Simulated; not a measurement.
# CdBi, r2SCAN: a self-consistent calculation at fixed positions

Program: an electronic-structure code (development build), plane waves with its own PAW datasets. The cell is a known structure type with other elements put in, at an estimated volume. It was generated, and needn't be a real material.

## Input

Lengths are in Å, energies in eV and positions fractional. Keys for the starting density, mixing and convergence are left out.

```yaml
crystal:
  lattice:
    - [0.0, 3.095016, 3.095016]
    - [3.095016, 0.0, 3.095016]
    - [3.095016, 3.095016, 0.0]
  atoms:
    - { symbol: Cd, position: [0.5, 0.5, 0.5] }
    - { symbol: Bi, position: [0.0, 0.0, 0.0] }
kpoints:
  mp_grid: { grid: [5, 5, 5], shift: [0.0, 0.0, 0.0] }
magnetization:
  spin_polarized: false
scf:
  occupations: { method: fermi_dirac }
  lower_state_search: "off"
hamiltonian:
  pseudopotentials: { kind: paw }
  xc: r2scan
basis:
  ecutwfc: 500
```

## Result

- Free energy: -20679.0879 eV per cell, -10339.5440 eV per atom (its zero depends on the PAW datasets)
- Energy extrapolated to zero smearing: -20679.0779 eV per cell
- Valence electrons: 35
- k-points at the start of the run: 10
- Spin: not polarised

Electrons near each atom are the smooth valence density's integral over a sphere (radii in Å: Cd 1.40, Bi 1.40). The spheres may overlap, only waves up to 11 Å⁻¹ are summed, and the values aren't ionic charges.

| Atom | Electrons |
|---|---|
| Cd 1 | 18.67 |
| Bi 2 | 12.82 |

Long-wave Fourier components of the smooth valence density, as its integral over the cell times exp(-iG·r), in electrons:

| h k l | d, Å | Re | Im |
|---|---|---|---|
| 0 0 1 | 3.574 | -5.58 | 0.00 |
| 0 1 0 | 3.574 | -5.58 | 0.00 |
| 1 0 0 | 3.574 | -5.58 | 0.00 |
| 1 1 1 | 3.574 | -5.58 | 0.00 |
| 0 1 1 | 3.095 | 21.8 | 0.00 |
| 1 0 1 | 3.095 | 21.8 | 0.00 |
| 1 1 0 | 3.095 | 21.8 | 0.00 |
| 0 1 -1 | 2.188 | 15.4 | 0.00 |
| 1 0 -1 | 2.188 | 15.4 | 0.00 |
| 1 1 2 | 2.188 | 15.4 | 0.00 |
| 1 2 1 | 2.188 | 15.4 | 0.00 |
| 1 -1 0 | 2.188 | 15.4 | 0.00 |
| 2 1 1 | 2.188 | 15.4 | 0.00 |
| 1 1 -1 | 1.866 | -4.66 | 0.00 |

This state isn't known to be the ground state.
